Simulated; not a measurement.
# Rh2O6Sr2, LDA: a self-consistent calculation at fixed positions

Program: an electronic-structure code (development build), plane waves with its own PAW datasets. The cell is a known structure type with other elements put in, at an estimated volume. It was generated, and needn't be a real material.

## Input

Lengths are in Å, energies in eV and positions fractional. Keys for the starting density, mixing and convergence are left out.

```yaml
crystal:
  lattice:
    - [0.0, 4.00986023, 4.00986023]
    - [4.00986023, 0.0, 4.00986023]
    - [4.00986023, 4.00986023, 0.0]
  atoms:
    - { symbol: Rh, position: [0.0, 0.0, 0.0], spin: 5.0 }
    - { symbol: Rh, position: [0.5, 0.5, 0.5], spin: 5.0 }
    - { symbol: O, position: [0.75, 0.25, 0.25] }
    - { symbol: O, position: [0.25, 0.75, 0.75] }
    - { symbol: O, position: [0.25, 0.75, 0.25] }
    - { symbol: O, position: [0.75, 0.25, 0.75] }
    - { symbol: O, position: [0.25, 0.25, 0.75] }
    - { symbol: O, position: [0.75, 0.75, 0.25] }
    - { symbol: Sr, position: [0.25, 0.25, 0.25] }
    - { symbol: Sr, position: [0.75, 0.75, 0.75] }
kpoints:
  mp_grid: { grid: [4, 4, 4], shift: [0.0, 0.0, 0.0] }
magnetization:
  spin_polarized: true
scf:
  occupations: { method: fermi_dirac, width: 0.0503 }
hamiltonian:
  pseudopotentials: { kind: paw }
  xc: lda
basis:
  ecutwfc: 420
```

## Result

- Free energy: -22778.4291 eV per cell, -2277.8429 eV per atom (its zero depends on the PAW datasets)
- Energy extrapolated to zero smearing: -22778.3914 eV per cell
- Valence electrons: 90
- k-points at the start of the run: 8
- Spin: collinear
- Total spin moment of the cell: about 2.3 μB

Electrons near each atom are the smooth valence density's integral over a sphere (radii in Å: Rh 1.40, O 0.95, Sr 1.40). The spheres may overlap, only waves up to 11 Å⁻¹ are summed, and the values aren't ionic charges. The spin moments are the program's own, from other spheres that don't overlap.

| Atom | Electrons | Spin moment, μB |
|---|---|---|
| Rh 1 | 16.71 | 0.57 |
| Rh 2 | 16.71 | 0.57 |
| O 3 | 5.62 | 0.12 |
| O 4 | 5.62 | 0.12 |
| O 5 | 5.62 | 0.12 |
| O 6 | 5.62 | 0.12 |
| O 7 | 5.62 | 0.12 |
| O 8 | 5.62 | 0.12 |
| Sr 9 | 8.00 | 0.01 |
| Sr 10 | 8.00 | 0.01 |

Long-wave Fourier components of the smooth valence density, as the integral over the cell of the density times exp(-iG·r), in electrons:

| h k l | d, Å | Re | Im |
|---|---|---|---|
| 0 1 1 | 4.010 | 23.3 | 0.00 |
| 1 0 1 | 4.010 | 23.3 | 0.00 |
| 1 1 0 | 4.010 | 23.3 | 0.00 |
| 0 1 -1 | 2.835 | 19.9 | 0.00 |
| 1 0 -1 | 2.835 | 19.9 | 0.00 |
| 1 1 2 | 2.835 | 19.9 | 0.00 |
| 1 2 1 | 2.835 | 19.9 | 0.00 |
| 1 -1 0 | 2.835 | 19.9 | 0.00 |
| 2 1 1 | 2.835 | 19.9 | 0.00 |
| 0 0 2 | 2.315 | -11.5 | 0.00 |
| 0 2 0 | 2.315 | -11.5 | 0.00 |
| 2 0 0 | 2.315 | -11.5 | 0.00 |
| 2 2 2 | 2.315 | -11.5 | 0.00 |
| 0 2 2 | 2.005 | 35.7 | 0.00 |

This state isn't known to be the ground state.
